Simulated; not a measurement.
# C2, r2SCAN: a self-consistent calculation at fixed positions

Program: an electronic-structure code (development build), plane waves with its own PAW datasets. The system is an isolated atom, molecule or cluster in a periodic box.

## Input

Lengths are in Å, energies in eV and positions fractional. Keys for the starting density, mixing and convergence are left out.

```yaml
crystal:
  lattice:
    - [9.415191, 0.0, 0.0]
    - [0.0, 9.295501, 0.0]
    - [0.0, 0.0, 9.737566]
  atoms:
    - { symbol: C, position: [0.505728972, 0.465606957, 0.551412329], spin: -1.0 }
    - { symbol: C, position: [0.494271028, 0.534393043, 0.448587671], spin: 1.0 }
kpoints:
  mp_grid: { grid: [1, 1, 1], shift: [0.0, 0.0, 0.0] }
magnetization:
  spin_polarized: true
scf:
  occupations: { method: fermi_dirac, width: 0.0286 }
hamiltonian:
  pseudopotentials: { kind: paw }
  xc: r2scan
basis:
  ecutwfc: 500
```

## Result

- Free energy: -494.1437 eV per cell, -247.0719 eV per atom (its zero depends on the PAW datasets)
- Energy extrapolated to zero smearing: -494.1437 eV per cell
- Valence electrons: 8
- k-points at the start of the run: 1
- Spin: collinear
- Total spin moment of the cell: about 0.0 μB

Electrons near each atom are the smooth valence density's integral over a sphere (radii in Å: C 1.06). The spheres may overlap, only waves up to 11 Å⁻¹ are summed, and the values aren't ionic charges. The spin moments are the program's own, from other spheres that don't overlap.

| Atom | Electrons | Spin moment, μB |
|---|---|---|
| C 1 | 4.03 | -0.30 |
| C 2 | 4.03 | 0.30 |

Long-wave Fourier components of the smooth valence density, as its integral over the cell times exp(-iG·r), in electrons:

| h k l | d, Å | Re | Im |
|---|---|---|---|
| 0 0 1 | 9.738 | -7.21 | 0.00 |
| 1 0 0 | 9.415 | -7.48 | 0.00 |
| 0 1 0 | 9.296 | -7.33 | 0.00 |
| 1 0 1 | 6.769 | 6.68 | 0.00 |
| 1 0 -1 | 6.769 | 6.81 | 0.00 |
| 0 1 1 | 6.724 | 7.00 | 0.00 |
| 0 1 -1 | 6.724 | 6.23 | 0.00 |
| 1 1 0 | 6.615 | 6.91 | 0.00 |
| 1 -1 0 | 6.615 | 6.82 | 0.00 |
| 1 1 1 | 5.472 | -6.54 | 0.00 |
| 1 1 -1 | 5.472 | -5.94 | 0.00 |
| 1 -1 1 | 5.472 | -5.74 | 0.00 |
| 1 -1 -1 | 5.472 | -6.58 | 0.00 |
| 0 0 2 | 4.869 | 5.26 | 0.00 |

This state isn't known to be the ground state.
